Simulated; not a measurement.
# Li6Ag4Ge6, a composed functional: a self-consistent calculation at fixed positions

Program: an electronic-structure code (development build), plane waves with its own PAW datasets. The cell is a known structure type with other elements put in, at an estimated volume, with no exact symmetry. It was generated, and needn't be a real material.

## Input

Lengths are in Å, energies in eV and positions fractional. Keys for the starting density, mixing and convergence are left out.

```yaml
crystal:
  lattice:
    - [6.18449023, 0.17357632, 0.00441559]
    - [0.17357632, 6.21596101, 0.05295884]
    - [0.00444685, 0.05333697, 6.1460991]
  atoms:
    - { symbol: Li, position: [0.752024, 0.246156, 0.265916] }
    - { symbol: Li, position: [0.25368, 0.752073, 0.70714] }
    - { symbol: Ag, position: [0.016174, 0.998455, 0.012272] }
    - { symbol: Ag, position: [0.492239, 0.989183, 0.523605] }
    - { symbol: Ag, position: [0.481266, 0.507058, 0.00973] }
    - { symbol: Ag, position: [0.97004, 0.494592, 0.486574] }
    - { symbol: Ge, position: [0.248068, 0.248079, 0.26417] }
    - { symbol: Ge, position: [0.234723, 0.222252, 0.757194] }
    - { symbol: Ge, position: [0.748143, 0.764345, 0.753126] }
    - { symbol: Ge, position: [0.742856, 0.754358, 0.239539] }
    - { symbol: Li, position: [0.99414, 0.999752, 0.53119] }
    - { symbol: Li, position: [0.466478, 0.004426, 0.010308] }
    - { symbol: Li, position: [0.506709, 0.456538, 0.489967] }
    - { symbol: Li, position: [0.98561, 0.505196, 0.010554] }
    - { symbol: Ge, position: [0.260956, 0.749961, 0.295185] }
    - { symbol: Ge, position: [0.794898, 0.224802, 0.743956] }
kpoints:
  mp_grid: { grid: [3, 3, 3], shift: [0.5, 0.0, 0.0] }
magnetization:
  spin_polarized: false
scf:
  occupations: { method: fermi_dirac, width: 0.0245 }
  lower_state_search: "off"
hamiltonian:
  pseudopotentials: { kind: paw }
  xc:
    exchange: { pbe: { weight: 1.0, kappa: 1.084, mu: 0.2113 } }
    correlation: pbe
basis:
  ecutwfc: 420
```

## Result

- Free energy: -57344.8763 eV per cell, -3584.0548 eV per atom (its zero depends on the PAW datasets)
- Energy extrapolated to zero smearing: -57344.8737 eV per cell
- Valence electrons: 178
- k-points at the start of the run: 14
- Spin: not polarised

Electrons near each atom are the smooth valence density's integral over a sphere (radii in Å: Li 1.40, Ag 1.40, Ge 1.40). The spheres may overlap, only waves up to 11 Å⁻¹ are summed, and the values aren't ionic charges.

| Atom | Electrons |
|---|---|
| Li 1 | 2.87 |
| Li 2 | 2.98 |
| Ag 3 | 18.34 |
| Ag 4 | 18.40 |
| Ag 5 | 18.13 |
| Ag 6 | 18.34 |
| Ge 7 | 12.99 |
| Ge 8 | 13.05 |
| Ge 9 | 12.96 |
| Ge 10 | 12.97 |
| Li 11 | 3.19 |
| Li 12 | 3.01 |
| Li 13 | 2.91 |
| Li 14 | 2.90 |
| Ge 15 | 13.03 |
| Ge 16 | 13.06 |

Long-wave Fourier components of the smooth valence density, as its integral over the cell times exp(-iG·r), in electrons:

| h k l | d, Å | Re | Im |
|---|---|---|---|
| 0 1 0 | 6.208 | 5.97 | 1.12 |
| 1 0 0 | 6.177 | 3.05 | -1.90 |
| 0 0 1 | 6.145 | -4.19 | -0.77 |
| 1 1 0 | 4.507 | -17.9 | -10.5 |
| 0 1 1 | 4.405 | 17.8 | 7.58 |
| 1 0 1 | 4.358 | -17.3 | 0.67 |
| 1 0 -1 | 4.355 | 17.8 | -3.29 |
| 0 1 -1 | 4.330 | -17.5 | -9.02 |
| 1 -1 0 | 4.261 | 19.1 | 4.10 |
| 1 1 1 | 3.657 | 45.7 | 1.97 |
| 1 1 -1 | 3.612 | 41.0 | 5.26 |
| 1 -1 -1 | 3.520 | 55.3 | 3.68 |
| 1 -1 1 | 3.483 | 48.0 | 0.36 |
| 0 2 0 | 3.104 | -2.94 | -1.90 |

This state isn't known to be the ground state.
